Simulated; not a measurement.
# ScNi2I2, revPBE: a self-consistent calculation at fixed positions

Program: an electronic-structure code (development build), plane waves with its own PAW datasets. The cell is a known structure type with other elements put in, at an estimated volume. It was generated, and needn't be a real material.

## Input

Lengths are in Å, energies in eV and positions fractional. Keys for the starting density, mixing and convergence are left out.

```yaml
crystal:
  lattice:
    - [0.0, 4.492763, 0.0]
    - [4.492763, 0.0, 0.0]
    - [2.246381, 2.246381, -5.736727]
  atoms:
    - { symbol: Sc, position: [0.0, 0.0, 0.0] }
    - { symbol: Ni, position: [0.75, 0.25, 0.5] }
    - { symbol: Ni, position: [0.25, 0.75, 0.5] }
    - { symbol: I, position: [0.375, 0.375, 0.25] }
    - { symbol: I, position: [0.625, 0.625, 0.75] }
kpoints:
  mp_grid: { grid: [4, 4, 3], shift: [0.5, 0.5, 0.5] }
magnetization:
  spin_polarized: false
scf:
  occupations: { method: fermi_dirac, width: 0.0143 }
  lower_state_search: "off"
hamiltonian:
  pseudopotentials: { kind: paw }
  xc: revpbe
basis:
  ecutwfc: 420
```

## Result

- Free energy: -28861.6004 eV per cell, -5772.3201 eV per atom (its zero depends on the PAW datasets)
- Energy extrapolated to zero smearing: -28861.5986 eV per cell
- Valence electrons: 81
- k-points at the start of the run: 16
- Spin: not polarised

Electrons near each atom are the smooth valence density's integral over a sphere (radii in Å: Sc 1.40, Ni 1.38, I 1.40). The spheres may overlap, only waves up to 11 Å⁻¹ are summed, and the values aren't ionic charges.

| Atom | Electrons |
|---|---|
| Sc 1 | 9.22 |
| Ni 2 | 17.43 |
| Ni 3 | 17.43 |
| I 4 | 15.19 |
| I 5 | 15.19 |

Long-wave Fourier components of the smooth valence density, as its integral over the cell times exp(-iG·r), in electrons:

| h k l | d, Å | Re | Im |
|---|---|---|---|
| 0 0 1 | 5.737 | -24.1 | 0.00 |
| 0 1 0 | 4.184 | -10.0 | 0.00 |
| 0 1 1 | 4.184 | -10.0 | 0.00 |
| 1 0 0 | 4.184 | -10.0 | 0.00 |
| 1 0 1 | 4.184 | -10.0 | 0.00 |
| 1 1 1 | 3.177 | -0.42 | 0.00 |
| 1 -1 0 | 3.177 | -0.45 | 0.00 |
| 0 1 2 | 2.912 | 19.9 | 0.00 |
| 0 1 -1 | 2.912 | 19.9 | 0.00 |
| 1 0 2 | 2.912 | 19.9 | 0.00 |
| 1 0 -1 | 2.912 | 19.9 | 0.00 |
| 0 0 2 | 2.868 | 13.4 | 0.00 |
| 1 1 0 | 2.779 | 32.1 | 0.00 |
| 1 1 2 | 2.779 | 32.1 | 0.00 |

This state isn't known to be the ground state.
